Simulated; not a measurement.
# Ba3As3Na3, PBE: a self-consistent calculation at fixed positions

Program: an electronic-structure code (development build), plane waves with its own PAW datasets. The cell is a known structure type with other elements put in, then strained and with its atoms displaced. It was generated, and needn't be a real material.

## Input

Lengths are in Å, energies in eV and positions fractional. Keys for the starting density, mixing and convergence are left out.

```yaml
crystal:
  lattice:
    - [4.111857, 7.002708, 0.002109]
    - [-4.09564, 6.993344, 0.027157]
    - [-0.014752, 0.009951, 4.759423]
  atoms:
    - { symbol: Ba, position: [0.585065, 0.418691, 0.550548] }
    - { symbol: Ba, position: [0.336867, 0.038285, 0.463538] }
    - { symbol: Ba, position: [0.986601, 0.568324, 0.598041] }
    - { symbol: As, position: [0.359535, 0.41125, 0.011899] }
    - { symbol: As, position: [0.642311, 0.701691, 0.049836] }
    - { symbol: Na, position: [0.277199, 0.704903, 0.944991] }
    - { symbol: Na, position: [0.801376, 0.012434, 0.990086] }
    - { symbol: Na, position: [0.00265, 0.253975, 0.972532] }
    - { symbol: As, position: [0.008253, 0.001755, 0.457199] }
kpoints:
  mp_grid: { grid: [3, 3, 4], shift: [0.0, 0.0, 0.0] }
magnetization:
  spin_polarized: false
scf:
  occupations: { method: fermi_dirac }
  lower_state_search: "off"
hamiltonian:
  pseudopotentials: { kind: paw }
  xc: pbe
basis:
  ecutwfc: 420
```

## Result

- Free energy: -36880.5090 eV per cell, -4097.8343 eV per atom (its zero depends on the PAW datasets)
- Energy extrapolated to zero smearing: -36880.5030 eV per cell
- Valence electrons: 102
- k-points at the start of the run: 19
- Spin: not polarised

Electrons near each atom are the smooth valence density's integral over a sphere (radii in Å: Ba 1.40, As 1.40, Na 1.40). The spheres may overlap, only waves up to 11 Å⁻¹ are summed, and the values aren't ionic charges.

| Atom | Electrons |
|---|---|
| Ba 1 | 7.44 |
| Ba 2 | 7.43 |
| Ba 3 | 7.38 |
| As 4 | 14.18 |
| As 5 | 13.96 |
| Na 6 | 8.70 |
| Na 7 | 8.30 |
| Na 8 | 8.33 |
| As 9 | 14.07 |

Long-wave Fourier components of the smooth valence density, as the integral over the cell of the density times exp(-iG·r), in electrons:

| h k l | d, Å | Re | Im |
|---|---|---|---|
| 1 0 0 | 7.087 | 2.70 | -3.10 |
| 0 1 0 | 7.073 | -2.77 | 2.39 |
| 1 1 0 | 6.998 | 14.0 | -1.39 |
| 0 0 1 | 4.759 | 18.2 | 0.14 |
| 1 -1 0 | 4.104 | 26.4 | 13.3 |
| 2 1 0 | 4.060 | 15.1 | -9.71 |
| 1 2 0 | 4.052 | 16.4 | -10.4 |
| 0 1 1 | 3.962 | -15.4 | -1.50 |
| 1 0 -1 | 3.957 | -17.1 | -1.12 |
| 1 0 1 | 3.945 | -13.1 | 4.50 |
| 1 1 1 | 3.943 | -7.83 | 6.68 |
| 0 1 -1 | 3.935 | -17.7 | 12.1 |
| 1 1 -1 | 3.928 | -0.68 | 4.66 |
| 2 0 0 | 3.543 | 5.73 | 6.04 |

This state isn't known to be the ground state.
